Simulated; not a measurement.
# H2S, PBE: a self-consistent calculation at fixed positions

Program: an electronic-structure code (development build), plane waves with its own PAW datasets. The cell is a known structure type with other elements put in, at an estimated volume. It was generated, and needn't be a real material.

## Input

Lengths are in Å, energies in eV and positions fractional. Keys for the starting density, mixing and convergence are left out.

```yaml
crystal:
  lattice:
    - [0.0, 2.870816, 2.870816]
    - [2.870816, 0.0, 2.870816]
    - [2.870816, 2.870816, 0.0]
  atoms:
    - { symbol: H, position: [0.25, 0.25, 0.25] }
    - { symbol: H, position: [0.75, 0.75, 0.75] }
    - { symbol: S, position: [0.0, 0.0, 0.0] }
kpoints:
  mp_grid: { grid: [5, 5, 5], shift: [0.0, 0.0, 0.0] }
magnetization:
  spin_polarized: false
scf:
  occupations: { method: fermi_dirac }
  lower_state_search: "off"
hamiltonian:
  pseudopotentials: { kind: paw }
  xc: pbe
basis:
  ecutwfc: 420
```

## Result

- Free energy: -929.3774 eV per cell, -309.7925 eV per atom (its zero depends on the PAW datasets)
- Energy extrapolated to zero smearing: -929.3484 eV per cell
- Valence electrons: 8
- k-points at the start of the run: 10
- Spin: not polarised

Electrons near each atom are the smooth valence density's integral over a sphere (radii in Å: H 0.66, S 1.32). The spheres may overlap, only waves up to 11 Å⁻¹ are summed, and the values aren't ionic charges.

| Atom | Electrons |
|---|---|
| H 1 | 0.38 |
| H 2 | 0.38 |
| S 3 | 4.80 |

Long-wave Fourier components of the smooth valence density, as its integral over the cell times exp(-iG·r), in electrons:

| h k l | d, Å | Re | Im |
|---|---|---|---|
| 0 0 1 | 3.315 | 2.91 | 0.00 |
| 0 1 0 | 3.315 | 2.91 | 0.00 |
| 1 0 0 | 3.315 | 2.91 | 0.00 |
| 1 1 1 | 3.315 | 2.91 | 0.00 |
| 0 1 1 | 2.871 | 1.31 | 0.00 |
| 1 0 1 | 2.871 | 1.31 | 0.00 |
| 1 1 0 | 2.871 | 1.31 | 0.00 |
| 1 2 1 | 2.030 | 1.39 | 0.00 |
| 2 1 1 | 2.030 | 1.39 | 0.00 |
| 0 1 -1 | 2.030 | 1.39 | 0.00 |
| 1 0 -1 | 2.030 | 1.39 | 0.00 |
| 1 1 2 | 2.030 | 1.39 | 0.00 |
| 1 -1 0 | 2.030 | 1.39 | 0.00 |
| 0 1 2 | 1.731 | 0.31 | 0.00 |

This state isn't known to be the ground state.
